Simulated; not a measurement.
# Cd2Te2, PBE: a self-consistent calculation at fixed positions

Program: an electronic-structure code (development build), plane waves with its own PAW datasets. The cell is disordered. It was generated, and needn't be a real material.

## Input

Lengths are in Å, energies in eV and positions fractional. Keys for the starting density, mixing and convergence are left out.

```yaml
crystal:
  lattice:
    - [5.838188, -0.184678, 0.593426]
    - [-0.296803, 5.160432, 0.769887]
    - [-0.412877, 0.785986, 4.822878]
  atoms:
    - { symbol: Cd, position: [0.866266, 0.432471, 0.157132] }
    - { symbol: Cd, position: [0.240557, 0.971047, 0.241039] }
    - { symbol: Te, position: [0.276792, 0.378099, 0.626138] }
    - { symbol: Te, position: [0.723278, 0.811881, 0.544961] }
kpoints:
  mp_grid: { grid: [3, 4, 4], shift: [0.5, 0.5, 0.5] }
magnetization:
  spin_polarized: false
scf:
  occupations: { method: methfessel_paxton, width: 0.0556 }
  lower_state_search: "off"
hamiltonian:
  pseudopotentials: { kind: paw }
  xc: pbe
basis:
  ecutwfc: 420
```

## Result

- Free energy: -30468.5041 eV per cell, -7617.1260 eV per atom (its zero depends on the PAW datasets)
- Energy extrapolated to zero smearing: -30468.5039 eV per cell
- Valence electrons: 72
- k-points at the start of the run: 24
- Spin: not polarised

Electrons near each atom are the smooth valence density's integral over a sphere (radii in Å: Cd 1.40, Te 1.40). The spheres may overlap, only waves up to 11 Å⁻¹ are summed, and the values aren't ionic charges.

| Atom | Electrons |
|---|---|
| Cd 1 | 18.51 |
| Cd 2 | 18.54 |
| Te 3 | 13.97 |
| Te 4 | 13.94 |

Long-wave Fourier components of the smooth valence density, as its integral over the cell times exp(-iG·r), in electrons:

| h k l | d, Å | Re | Im |
|---|---|---|---|
| 1 0 0 | 5.852 | 8.30 | -4.48 |
| 0 1 0 | 4.956 | -3.14 | -0.96 |
| 0 0 1 | 4.663 | -10.7 | -18.0 |
| 0 1 1 | 4.085 | -5.20 | -16.4 |
| 1 -1 0 | 3.940 | 2.74 | -8.90 |
| 1 0 1 | 3.710 | 7.73 | -8.60 |
| 1 1 0 | 3.642 | -17.7 | -17.5 |
| 1 0 -1 | 3.587 | 9.48 | 13.5 |
| 1 -1 -1 | 3.407 | 3.49 | -34.7 |
| 1 1 1 | 3.296 | -20.4 | -22.9 |
| 0 1 -1 | 2.968 | -4.64 | 0.14 |
| 2 0 0 | 2.926 | -31.8 | 11.6 |
| 1 -1 1 | 2.725 | -39.6 | 6.60 |
| 2 -1 0 | 2.613 | -17.5 | -11.9 |

This state isn't known to be the ground state.
